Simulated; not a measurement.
# PrO3Ba, PBE +U with spin-orbit coupling: a self-consistent calculation at fixed positions

Program: an electronic-structure code (development build), plane waves with its own PAW datasets. The cell is a known structure type with other elements put in, at an estimated volume, with no exact symmetry. It was generated, and needn't be a real material.

## Input

Lengths are in Å, energies in eV and positions fractional. Keys for the starting density, mixing and convergence are left out.

```yaml
crystal:
  lattice:
    - [4.53643237, 0.0, 0.0]
    - [0.0, 4.53643237, 0.0]
    - [0.0, 0.0, 4.53643237]
  atoms:
    - { symbol: Pr, position: [0.005826216, 0.011547155, 0.978684582] }
    - { symbol: O, position: [0.487254289, 0.005279602, 0.988884612] }
    - { symbol: O, position: [0.007213214, 0.518007386, 0.987088497] }
    - { symbol: O, position: [0.024467912, 0.015204724, 0.51802354] }
    - { symbol: Ba, position: [0.50832434, 0.511739797, 0.507458549] }
kpoints:
  mp_grid: { grid: [4, 4, 4], shift: [0.5, 0.5, 0.5] }
magnetization:
  noncollinear: true
  spin_orbit: true
scf:
  occupations: { method: fermi_dirac }
hamiltonian:
  pseudopotentials: { kind: paw_fr }
  xc: pbe
  hubbard:
    projectors: all-electron-ortho-atomic
    sites: [{ species: Pr, l: f, u_eff: 3.03 }]
basis:
  ecutwfc: 420
```

## Result

- Free energy: -14602.7811 eV per cell, -2920.5562 eV per atom (its zero depends on the PAW datasets)
- Energy extrapolated to zero smearing: -14602.7148 eV per cell
- Valence electrons: 41
- k-points at the start of the run: 32
- Spin: spinor wavefunctions, with every site's spin moment under 0.01 μB

Electrons near each atom are the smooth valence density's integral over a sphere (radii in Å: Pr 1.40, O 0.95, Ba 1.40). The spheres may overlap, only waves up to 11 Å⁻¹ are summed, and the values aren't ionic charges.

| Atom | Electrons |
|---|---|
| Pr 1 | 10.65 |
| O 2 | 5.62 |
| O 3 | 5.62 |
| O 4 | 5.64 |
| Ba 5 | 7.28 |

Eigenvalues of the Hubbard occupation matrices (spin and orbital together):

- Pr 1 4f: 0.02 0.02 0.04 0.04 0.04 0.04 0.11 0.11 0.14 0.14 0.14 0.14 0.54 0.54

Long-wave Fourier components of the smooth valence density, as the integral over the cell of the density times exp(-iG·r), in electrons:

| h k l | d, Å | Re | Im |
|---|---|---|---|
| 0 0 1 | 4.536 | 8.09 | 2.88 |
| 0 1 0 | 4.536 | 8.12 | -0.27 |
| 1 0 0 | 4.536 | 8.08 | -1.54 |
| 0 1 1 | 3.208 | 5.20 | 1.24 |
| 0 1 -1 | 3.208 | 5.07 | -1.01 |
| 1 0 1 | 3.208 | 5.31 | 0.94 |
| 1 0 -1 | 3.208 | 5.01 | -1.51 |
| 1 1 0 | 3.208 | 4.98 | -1.79 |
| 1 -1 0 | 3.208 | 5.16 | -0.84 |
| 1 1 1 | 2.619 | -10.1 | 1.86 |
| 1 1 -1 | 2.619 | -10.4 | 0.75 |
| 1 -1 1 | 2.619 | -10.3 | 0.17 |
| 1 -1 -1 | 2.619 | -10.4 | -0.97 |
| 0 0 2 | 2.268 | 15.3 | 0.95 |

A later search on this cell and these settings reached a state 188 meV per atom lower, so the state above isn't the ground state. An open f shell has many self-consistent states, and a run often ends in a higher one.
